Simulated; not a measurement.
# CoN2C2S2, r2SCAN +U: a self-consistent calculation at fixed positions

Program: an electronic-structure code (development build), plane waves with its own PAW datasets. The cell is strained, with displaced atoms. It was generated, and needn't be a real material.

## Input

Lengths are in Å, energies in eV and positions fractional. Keys for the starting density, mixing and convergence are left out.

```yaml
crystal:
  lattice:
    - [0.017579, 3.625319, -0.061626]
    - [5.26513, -1.787511, 0.066662]
    - [1.687428, 0.106091, -5.819649]
  atoms:
    - { symbol: Co, position: [0.989643, 0.002239, 0.999587] }
    - { symbol: "N", position: [0.871956, 0.724323, 0.83179] }
    - { symbol: "N", position: [0.135725, 0.265797, 0.165405] }
    - { symbol: C, position: [0.763313, 0.52923, 0.775938] }
    - { symbol: C, position: [0.242293, 0.475708, 0.215901] }
    - { symbol: S, position: [0.629718, 0.246803, 0.7393] }
    - { symbol: S, position: [0.370548, 0.760851, 0.257203] }
kpoints:
  mp_grid: { grid: [5, 4, 3], shift: [0.0, 0.0, 0.5] }
magnetization:
  spin_polarized: true
scf:
  occupations: { method: fermi_dirac }
hamiltonian:
  pseudopotentials: { kind: paw }
  xc: r2scan
  hubbard:
    projectors: all-electron-ortho-atomic
    sites: [{ species: Co, l: d, u_eff: 4.63 }]
basis:
  ecutwfc: 500
```

## Result

- Free energy: -8213.7099 eV per cell, -1173.3871 eV per atom (its zero depends on the PAW datasets)
- Energy extrapolated to zero smearing: -8213.7099 eV per cell
- Valence electrons: 47
- k-points at the start of the run: 31
- Spin: collinear
- Total spin moment of the cell: about 3.0 μB

Electrons near each atom are the smooth valence density's integral over a sphere (radii in Å: Co 1.39, N 1.02, C 1.06, S 1.32). The spheres may overlap, only waves up to 11 Å⁻¹ are summed, and the values aren't ionic charges. The spin moments are the program's own, from other spheres that don't overlap.

| Atom | Electrons | Spin moment, μB |
|---|---|---|
| Co 1 | 16.50 | 2.49 |
| N 2 | 5.39 | 0.03 |
| N 3 | 5.28 | 0.03 |
| C 4 | 4.97 | 0.00 |
| C 5 | 4.70 | 0.00 |
| S 6 | 5.90 | 0.02 |
| S 7 | 5.84 | 0.02 |

Eigenvalues of the Hubbard occupation matrices (spin up; spin down):

- Co 1 3d: 0.98 0.99 0.99 0.99 1.00; 0.03 0.12 0.17 0.98 0.99

Long-wave Fourier components of the smooth valence density, as its integral over the cell times exp(-iG·r), in electrons:

| h k l | d, Å | Re | Im |
|---|---|---|---|
| 0 0 1 | 5.829 | 20.5 | 0.12 |
| 0 1 0 | 5.075 | 7.88 | -0.17 |
| 0 1 1 | 4.478 | 12.7 | -0.60 |
| 1 -1 0 | 3.413 | 13.7 | 0.64 |
| 1 0 0 | 3.413 | 14.2 | 0.77 |
| 0 1 -1 | 3.397 | 12.6 | 0.16 |
| 1 0 1 | 3.117 | 2.29 | 0.83 |
| 1 -1 -1 | 3.025 | 2.61 | 1.18 |
| 0 0 2 | 2.914 | 0.23 | -0.29 |
| 0 1 2 | 2.889 | 9.95 | -0.26 |
| 1 -1 1 | 2.872 | 26.0 | 0.90 |
| 1 0 -1 | 2.798 | 25.6 | 0.34 |
| 0 2 1 | 2.600 | 12.4 | -0.43 |
| 0 2 0 | 2.538 | 5.14 | -0.60 |

This state isn't known to be the ground state.
